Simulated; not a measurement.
# Ni4ZrAg, PBE: a self-consistent calculation at fixed positions

Program: an electronic-structure code (development build), plane waves with its own PAW datasets. The cell is a known structure type with other elements put in, at an estimated volume. It was generated, and needn't be a real material.

## Input

Lengths are in Å, energies in eV and positions fractional. Keys for the starting density, mixing and convergence are left out.

```yaml
crystal:
  lattice:
    - [0.0, 3.472995, 3.472995]
    - [3.472995, 0.0, 3.472995]
    - [3.472995, 3.472995, 0.0]
  atoms:
    - { symbol: Ni, position: [0.625, 0.625, 0.625] }
    - { symbol: Ni, position: [0.125, 0.625, 0.625] }
    - { symbol: Ni, position: [0.625, 0.625, 0.125] }
    - { symbol: Ni, position: [0.625, 0.125, 0.625] }
    - { symbol: Zr, position: [0.0, 0.0, 0.0] }
    - { symbol: Ag, position: [0.25, 0.25, 0.25] }
kpoints:
  mp_grid: { grid: [5, 5, 5], shift: [0.0, 0.0, 0.0] }
magnetization:
  spin_polarized: false
scf:
  occupations: { method: cold, width: 0.072 }
  lower_state_search: "off"
hamiltonian:
  pseudopotentials: { kind: paw }
  xc: pbe
basis:
  ecutwfc: 420
```

## Result

- Free energy: -35135.2687 eV per cell, -5855.8781 eV per atom (its zero depends on the PAW datasets)
- Energy extrapolated to zero smearing: -35135.2711 eV per cell
- Valence electrons: 103
- k-points at the start of the run: 10
- Spin: not polarised

Electrons near each atom are the smooth valence density's integral over a sphere (radii in Å: Ni 1.38, Zr 1.40, Ag 1.40). The spheres may overlap, only waves up to 11 Å⁻¹ are summed, and the values aren't ionic charges.

| Atom | Electrons |
|---|---|
| Ni 1 | 17.90 |
| Ni 2 | 17.90 |
| Ni 3 | 17.90 |
| Ni 4 | 17.90 |
| Zr 5 | 9.82 |
| Ag 6 | 18.04 |

Long-wave Fourier components of the smooth valence density, as its integral over the cell times exp(-iG·r), in electrons:

| h k l | d, Å | Re | Im |
|---|---|---|---|
| 0 0 1 | 4.010 | -13.8 | 6.65 |
| 0 1 0 | 4.010 | -13.8 | 6.65 |
| 1 0 0 | 4.010 | -13.8 | 6.65 |
| 1 1 1 | 4.010 | -13.8 | -6.65 |
| 0 1 1 | 3.473 | -7.04 | 0.00 |
| 1 0 1 | 3.473 | -7.04 | 0.00 |
| 1 1 0 | 3.473 | -7.04 | 0.00 |
| 0 1 -1 | 2.456 | 15.1 | 0.00 |
| 1 0 -1 | 2.456 | 15.1 | 0.00 |
| 1 1 2 | 2.456 | 15.1 | 0.00 |
| 1 2 1 | 2.456 | 15.1 | 0.00 |
| 1 -1 0 | 2.456 | 15.1 | 0.00 |
| 2 1 1 | 2.456 | 15.1 | 0.00 |
| 0 1 2 | 2.094 | 18.8 | 24.2 |

This state isn't known to be the ground state.
